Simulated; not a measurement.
# Br4Cd2, a composed functional: a self-consistent calculation at fixed positions

Program: an electronic-structure code (development build), plane waves with its own PAW datasets. The cell is disordered. It was generated, and needn't be a real material.

## Input

Lengths are in Å, energies in eV and positions fractional. Keys for the starting density, mixing and convergence are left out.

```yaml
crystal:
  lattice:
    - [6.392329, 0.180608, -0.067684]
    - [-0.348496, 6.056983, 0.382263]
    - [0.897596, -1.181459, 4.623146]
  atoms:
    - { symbol: Br, position: [0.139006, 0.210652, 0.283653] }
    - { symbol: Br, position: [0.7299, 0.415064, 0.139472] }
    - { symbol: Cd, position: [0.949742, 0.902873, 0.779618] }
    - { symbol: Cd, position: [0.593816, 0.930187, 0.362814] }
    - { symbol: Br, position: [0.183171, 0.686062, 0.184239] }
    - { symbol: Br, position: [0.435991, 0.40476, 0.69295] }
kpoints:
  mp_grid: { grid: [3, 3, 4], shift: [0.5, 0.0, 0.0] }
magnetization:
  spin_polarized: false
scf:
  occupations: { method: fermi_dirac }
  lower_state_search: "off"
hamiltonian:
  pseudopotentials: { kind: paw }
  xc: { exchange: { rpbe: 0.51, rpw86: 0.49 }, correlation: lda }
basis:
  ecutwfc: 420
```

## Result

- Free energy: -28045.1056 eV per cell, -4674.1843 eV per atom (its zero depends on the PAW datasets)
- Energy extrapolated to zero smearing: -28045.0189 eV per cell
- Valence electrons: 68
- k-points at the start of the run: 19
- Spin: not polarised

Electrons near each atom are the smooth valence density's integral over a sphere (radii in Å: Br 1.40, Cd 1.40). The spheres may overlap, only waves up to 11 Å⁻¹ are summed, and the values aren't ionic charges.

| Atom | Electrons |
|---|---|
| Br 1 | 5.97 |
| Br 2 | 5.98 |
| Cd 3 | 18.49 |
| Cd 4 | 18.48 |
| Br 5 | 5.98 |
| Br 6 | 5.94 |

Long-wave Fourier components of the smooth valence density, as its integral over the cell times exp(-iG·r), in electrons:

| h k l | d, Å | Re | Im |
|---|---|---|---|
| 1 0 0 | 6.304 | 2.18 | 9.42 |
| 0 1 0 | 5.965 | 20.2 | 11.3 |
| 0 0 1 | 4.699 | -5.38 | -4.75 |
| 1 1 0 | 4.339 | -0.53 | 15.2 |
| 1 -1 0 | 4.327 | 9.40 | 5.92 |
| 1 0 1 | 4.106 | 12.3 | 14.7 |
| 0 1 -1 | 4.090 | -5.32 | -2.65 |
| 1 -1 1 | 3.678 | 16.7 | 13.3 |
| 1 0 -1 | 3.500 | 11.5 | -19.0 |
| 0 1 1 | 3.390 | -11.2 | 0.73 |
| 1 1 -1 | 3.228 | 27.0 | -19.2 |
| 2 0 0 | 3.152 | 12.9 | -8.52 |
| 1 1 1 | 3.148 | -1.81 | 18.1 |
| 0 2 0 | 2.982 | 11.0 | 24.5 |

This state isn't known to be the ground state.
